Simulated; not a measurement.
# Al6ZrEr, PBE: a self-consistent calculation at fixed positions

Program: an electronic-structure code (development build), plane waves with its own PAW datasets. The cell is a crystal's, with a point defect. It was generated, and needn't be a real material.

## Input

Lengths are in Å, energies in eV and positions fractional. Keys for the starting density, mixing and convergence are left out.

```yaml
crystal:
  lattice:
    - [0.049706, 3.871258, 0.048954]
    - [4.278314, 0.049706, 0.036327]
    - [2.085517, 1.854705, -8.758313]
  atoms:
    - { symbol: Al, position: [0.454076, 0.960645, 0.043216] }
    - { symbol: Al, position: [0.037361, 0.475873, 0.983567] }
    - { symbol: Al, position: [0.777342, 0.263637, 0.487585] }
    - { symbol: Al, position: [0.259803, 0.772412, 0.520334] }
    - { symbol: Al, position: [0.418235, 0.387478, 0.301368] }
    - { symbol: Al, position: [0.704643, 0.628727, 0.745333] }
    - { symbol: Zr, position: [0.178082, 0.173111, 0.741048] }
    - { symbol: Er, position: [0.909349, 0.966637, 0.244099] }
kpoints:
  mp_grid: { grid: [5, 4, 2], shift: [0.0, 0.0, 0.0] }
magnetization:
  spin_polarized: true
scf:
  occupations: { method: cold, width: 0.0148 }
hamiltonian:
  pseudopotentials: { kind: paw }
  xc: pbe
basis:
  ecutwfc: 420
```

## Result

- Free energy: -19496.4966 eV per cell, -2437.0621 eV per atom (its zero depends on the PAW datasets)
- Energy extrapolated to zero smearing: -19496.4965 eV per cell
- Valence electrons: 52
- k-points at the start of the run: 22
- Spin: collinear
- Total spin moment of the cell: about 2.6 μB

Electrons near each atom are the smooth valence density's integral over a sphere (radii in Å: Al 1.40, Zr 1.40, Er 1.40). The spheres may overlap, only waves up to 11 Å⁻¹ are summed, and the values aren't ionic charges. The spin moments are the program's own, from other spheres that don't overlap.

| Atom | Electrons | Spin moment, μB |
|---|---|---|
| Al 1 | 2.15 | -0.01 |
| Al 2 | 2.10 | 0.00 |
| Al 3 | 2.32 | 0.00 |
| Al 4 | 2.21 | -0.01 |
| Al 5 | 2.29 | -0.01 |
| Al 6 | 2.21 | 0.00 |
| Zr 7 | 10.15 | 0.00 |
| Er 8 | 20.30 | 2.62 |

Long-wave Fourier components of the smooth valence density, as its integral over the cell times exp(-iG·r), in electrons:

| h k l | d, Å | Re | Im |
|---|---|---|---|
| 0 0 1 | 8.798 | -0.81 | -9.99 |
| 0 0 2 | 4.399 | -23.2 | -2.08 |
| 0 1 0 | 4.172 | 18.8 | -3.50 |
| 0 1 1 | 4.140 | 9.41 | -12.7 |
| 1 0 0 | 3.799 | 16.1 | 2.09 |
| 1 0 1 | 3.760 | 14.8 | -9.35 |
| 0 1 -1 | 3.484 | -7.62 | 13.3 |
| 0 1 2 | 3.428 | -17.0 | 0.13 |
| 1 0 -1 | 3.267 | -12.6 | 9.68 |
| 1 0 2 | 3.194 | -14.8 | -4.25 |
| 0 0 3 | 2.933 | -0.34 | 8.11 |
| 1 1 1 | 2.905 | 14.0 | -13.3 |
| 1 -1 0 | 2.836 | 17.6 | 4.56 |
| 1 1 0 | 2.783 | 6.55 | 5.02 |

This state isn't known to be the ground state. An open f shell has many self-consistent states, and a run often ends in a higher one.
